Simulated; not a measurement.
# Hg4Br7S4Cu4NaSr2, r2SCAN +U: a self-consistent calculation at fixed positions

Program: an electronic-structure code (development build), plane waves with its own PAW datasets. The cell is a stack of two films. It was generated, and needn't be a real material.

## Input

Lengths are in Å, energies in eV and positions fractional. Keys for the starting density, mixing and convergence are left out.

```yaml
crystal:
  lattice:
    - [4.285858, -0.123138, 0.050072]
    - [-0.358817, 12.225315, 0.070184]
    - [0.133097, 0.064022, 11.344294]
  atoms:
    - { symbol: Hg, position: [0.749466, 0.910218, 0.368474] }
    - { symbol: Hg, position: [0.787584, 0.389943, 0.396506] }
    - { symbol: Br, position: [0.286072, 0.021337, 0.213437] }
    - { symbol: Br, position: [0.276862, 0.27868, 0.561478] }
    - { symbol: Hg, position: [0.763425, 0.37485, 0.04406] }
    - { symbol: Hg, position: [0.765169, 0.645672, 0.380928] }
    - { symbol: S, position: [0.754537, 0.033571, 0.535978] }
    - { symbol: S, position: [0.839563, 0.28188, 0.22762] }
    - { symbol: S, position: [0.793228, 0.535705, 0.536918] }
    - { symbol: S, position: [0.792169, 0.774594, 0.211599] }
    - { symbol: Br, position: [0.299589, 0.776655, 0.562511] }
    - { symbol: Br, position: [0.27702, 0.532074, 0.182775] }
    - { symbol: Cu, position: [0.273575, 0.103625, 0.582068], spin: 1.0 }
    - { symbol: Cu, position: [0.271993, 0.191314, 0.183151], spin: 1.0 }
    - { symbol: Cu, position: [0.268311, 0.568128, 0.62187], spin: -1.0 }
    - { symbol: Cu, position: [0.254678, 0.742321, 0.1231], spin: -1.0 }
    - { symbol: Na, position: [0.650405, 0.032168, 0.953443] }
    - { symbol: Br, position: [0.180986, 0.20424, 0.877413] }
    - { symbol: Br, position: [0.69853, 0.869305, 0.76008] }
    - { symbol: Br, position: [0.684874, 0.531965, 0.94588] }
    - { symbol: Sr, position: [0.154524, 0.701431, 0.851463] }
    - { symbol: Sr, position: [0.682517, 0.369907, 0.751664] }
kpoints:
  mp_grid: { grid: [4, 2, 2], shift: [0.0, 0.0, 0.5] }
magnetization:
  spin_polarized: true
scf:
  occupations: { method: methfessel_paxton, width: 0.1566 }
hamiltonian:
  pseudopotentials: { kind: paw }
  xc: r2scan
  hubbard:
    projectors: all-electron-ortho-atomic
    sites: [{ species: Cu, l: d, u_eff: 6.37 }]
total_charge: 1
basis:
  ecutwfc: 500
```

## Result

- Free energy: -113624.2039 eV per cell, -5164.7365 eV per atom (its zero depends on the PAW datasets)
- Energy extrapolated to zero smearing: -113624.2055 eV per cell
- Valence electrons: 257
- k-points at the start of the run: 8
- Spin: collinear

Electrons near each atom are the smooth valence density's integral over a sphere (radii in Å: Hg 1.40, Br 1.40, S 1.32, Cu 1.40, Na 1.40, Sr 1.40). The spheres may overlap, only waves up to 11 Å⁻¹ are summed, and the values aren't ionic charges. The spin moments are the program's own, from other spheres that don't overlap.

| Atom | Electrons | Spin moment, μB |
|---|---|---|
| Hg 1 | 18.52 | 0.00 |
| Hg 2 | 18.59 | 0.00 |
| Br 3 | 6.29 | 0.00 |
| Br 4 | 6.29 | 0.00 |
| Hg 5 | 18.72 | 0.01 |
| Hg 6 | 18.65 | -0.01 |
| S 7 | 5.26 | 0.06 |
| S 8 | 5.41 | 0.01 |
| S 9 | 5.58 | -0.03 |
| S 10 | 5.36 | -0.01 |
| Br 11 | 6.06 | -0.02 |
| Br 12 | 6.09 | -0.01 |
| Cu 13 | 18.65 | 0.01 |
| Cu 14 | 18.69 | 0.00 |
| Cu 15 | 18.43 | -0.03 |
| Cu 16 | 18.33 | 0.00 |
| Na 17 | 8.11 | 0.00 |
| Br 18 | 6.06 | 0.00 |
| Br 19 | 6.06 | 0.01 |
| Br 20 | 6.37 | -0.01 |
| Sr 21 | 7.97 | -0.03 |
| Sr 22 | 7.96 | -0.03 |

Long-wave Fourier components of the smooth valence density, as its integral over the cell times exp(-iG·r), in electrons:

| h k l | d, Å | Re | Im |
|---|---|---|---|
| 0 1 0 | 12.209 | -21.1 | -1.88 |
| 0 0 1 | 11.341 | -24.5 | -35.5 |
| 0 1 1 | 8.361 | 2.17 | -13.1 |
| 0 1 -1 | 8.258 | -4.65 | -5.77 |
| 0 2 0 | 6.105 | -7.66 | -10.4 |
| 0 0 2 | 5.671 | 12.1 | -22.1 |
| 0 2 1 | 5.403 | -12.8 | 35.0 |
| 0 2 -1 | 5.348 | -40.4 | -8.00 |
| 0 1 2 | 5.168 | -24.4 | -7.45 |
| 0 1 -2 | 5.119 | 5.18 | -7.98 |
| 1 0 0 | 4.279 | -4.99 | 4.21 |
| 0 2 2 | 4.181 | -12.0 | 13.3 |
| 0 2 -2 | 4.129 | 55.0 | -15.2 |
| 1 -1 0 | 4.114 | -9.57 | -21.7 |

This state isn't known to be the ground state.
